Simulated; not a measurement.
# BaMn2O3, RPBE +U: a self-consistent calculation at fixed positions

Program: an electronic-structure code (development build), plane waves with its own PAW datasets. The cell is strained, with displaced atoms. It was generated, and needn't be a real material.

## Input

Lengths are in Å, energies in eV and positions fractional. Keys for the starting density, mixing and convergence are left out.

```yaml
crystal:
  lattice:
    - [0.016925, -0.00491, 3.544204]
    - [-0.005364, -4.380306, 0.006061]
    - [5.472707, 2.199315, -1.749005]
  atoms:
    - { symbol: Ba, position: [0.51885, 0.991768, 0.991136] }
    - { symbol: Mn, position: [0.277088, 0.744784, 0.420847], spin: -4.5 }
    - { symbol: Mn, position: [0.885094, 0.299887, 0.6381], spin: 4.5 }
    - { symbol: O, position: [0.25894, 0.195379, 0.401434] }
    - { symbol: O, position: [0.74519, 0.744243, 0.579523] }
    - { symbol: O, position: [0.022035, 0.510883, 0.988226] }
kpoints:
  mp_grid: { grid: [5, 5, 4], shift: [0.5, 0.0, 0.5] }
magnetization:
  spin_polarized: true
scf:
  occupations: { method: fermi_dirac }
hamiltonian:
  pseudopotentials: { kind: paw }
  xc: rpbe
  hubbard:
    projectors: all-electron-ortho-atomic
    sites: [{ species: Mn, l: d, u: 5.37, j: 0.7 }]
    double_counting: amf
basis:
  ecutwfc: 420
```

## Result

- Free energy: -15482.1064 eV per cell, -2580.3511 eV per atom (its zero depends on the PAW datasets)
- Energy extrapolated to zero smearing: -15482.1064 eV per cell
- Valence electrons: 58
- k-points at the start of the run: 50
- Spin: collinear
- Total spin moment of the cell: about 0.0 μB

Electrons near each atom are the smooth valence density's integral over a sphere (radii in Å: Ba 1.40, Mn 1.40, O 0.95). The spheres may overlap, only waves up to 11 Å⁻¹ are summed, and the values aren't ionic charges. The spin moments are the program's own, from other spheres that don't overlap.

| Atom | Electrons | Spin moment, μB |
|---|---|---|
| Ba 1 | 7.44 | 0.00 |
| Mn 2 | 15.07 | -0.57 |
| Mn 3 | 14.39 | 0.71 |
| O 4 | 5.68 | -0.01 |
| O 5 | 5.84 | 0.01 |
| O 6 | 5.66 | 0.01 |

Long-wave Fourier components of the smooth valence density, as its integral over the cell times exp(-iG·r), in electrons:

| h k l | d, Å | Re | Im |
|---|---|---|---|
| 0 0 1 | 5.478 | -16.9 | 3.97 |
| 0 1 -1 | 4.071 | -7.40 | 0.73 |
| 0 1 0 | 4.064 | -2.41 | 1.51 |
| 1 0 0 | 3.381 | 6.65 | -3.82 |
| 1 0 -1 | 3.363 | 13.2 | -3.04 |
| 0 1 -2 | 2.808 | 9.53 | 4.51 |
| 0 1 1 | 2.802 | 7.23 | -5.89 |
| 1 1 -1 | 2.759 | -16.6 | 11.2 |
| 1 -1 0 | 2.751 | -16.9 | 6.08 |
| 0 0 2 | 2.739 | 14.6 | -0.09 |
| 1 0 1 | 2.556 | -14.6 | 9.91 |
| 1 0 -2 | 2.531 | -21.4 | 2.59 |
| 1 1 0 | 2.470 | -1.01 | -10.1 |
| 1 -1 1 | 2.468 | -3.05 | -5.01 |

This state isn't known to be the ground state.
